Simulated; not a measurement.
# Bi2Cu2S4, LDA with spin-orbit coupling: a self-consistent calculation at fixed positions

Program: an electronic-structure code (development build), plane waves with its own PAW datasets. The cell is a known structure type with other elements put in, at an estimated volume. It was generated, and needn't be a real material.

## Input

Lengths are in Å, energies in eV and positions fractional. Keys for the starting density, mixing and convergence are left out.

```yaml
crystal:
  lattice:
    - [0.0, 5.90068526, 0.0]
    - [5.90068526, 0.0, 0.0]
    - [2.95034213, 2.95034213, -5.27872376]
  atoms:
    - { symbol: Bi, position: [0.0, 0.0, 0.0] }
    - { symbol: Bi, position: [0.75, 0.25, 0.5] }
    - { symbol: Cu, position: [0.5, 0.5, 0.0], spin: 1, spin_axis: [0.43848, 0.43848, -0.78452] }
    - { symbol: Cu, position: [0.25, 0.75, 0.5], spin: 1, spin_axis: [0.43848, 0.43848, -0.78452] }
    - { symbol: S, position: [0.375, 0.429, 0.75] }
    - { symbol: S, position: [0.571, 0.125, 0.25] }
    - { symbol: S, position: [0.875, 0.821, 0.75] }
    - { symbol: S, position: [0.179, 0.625, 0.25] }
kpoints:
  mp_grid: { grid: [4, 4, 4], shift: [0.0, 0.0, 0.0] }
magnetization:
  noncollinear: true
  spin_orbit: true
scf:
  occupations: { method: fermi_dirac }
hamiltonian:
  pseudopotentials: { kind: paw_fr }
  xc: lda
basis:
  ecutwfc: 420
```

## Result

- Free energy: -40842.7208 eV per cell, -5105.3401 eV per atom (its zero depends on the PAW datasets)
- Energy extrapolated to zero smearing: -40842.6992 eV per cell
- Valence electrons: 92
- k-points at the start of the run: 36
- Spin: spinor wavefunctions, with every site's spin moment under 0.01 μB

Electrons near each atom are the smooth valence density's integral over a sphere (radii in Å: Bi 1.40, Cu 1.40, S 1.32). The spheres may overlap, only waves up to 11 Å⁻¹ are summed, and the values aren't ionic charges.

| Atom | Electrons |
|---|---|
| Bi 1 | 12.80 |
| Bi 2 | 12.80 |
| Cu 3 | 18.78 |
| Cu 4 | 18.78 |
| S 5 | 5.35 |
| S 6 | 5.35 |
| S 7 | 5.35 |
| S 8 | 5.35 |

Long-wave Fourier components of the smooth valence density, as the integral over the cell of the density times exp(-iG·r), in electrons:

| h k l | d, Å | Re | Im |
|---|---|---|---|
| 0 1 0 | 5.151 | -7.71 | 7.71 |
| 1 0 0 | 5.151 | -7.71 | -7.71 |
| 0 1 1 | 5.151 | -7.71 | -7.71 |
| 1 0 1 | 5.151 | -7.71 | 7.71 |
| 1 1 0 | 3.273 | 47.3 | 11.4 |
| 1 -1 1 | 3.273 | 47.3 | 11.4 |
| 1 -1 -1 | 3.273 | 47.3 | -11.4 |
| 1 1 2 | 3.273 | 47.3 | -11.4 |
| 0 1 -1 | 3.022 | -5.41 | -5.41 |
| 1 0 -1 | 3.022 | -5.41 | 5.41 |
| 0 1 2 | 3.022 | -5.41 | 5.41 |
| 1 0 2 | 3.022 | -5.41 | -5.41 |
| 0 2 1 | 2.950 | 35.3 | 0.00 |
| 2 0 1 | 2.950 | 35.3 | 0.00 |

This state isn't known to be the ground state.
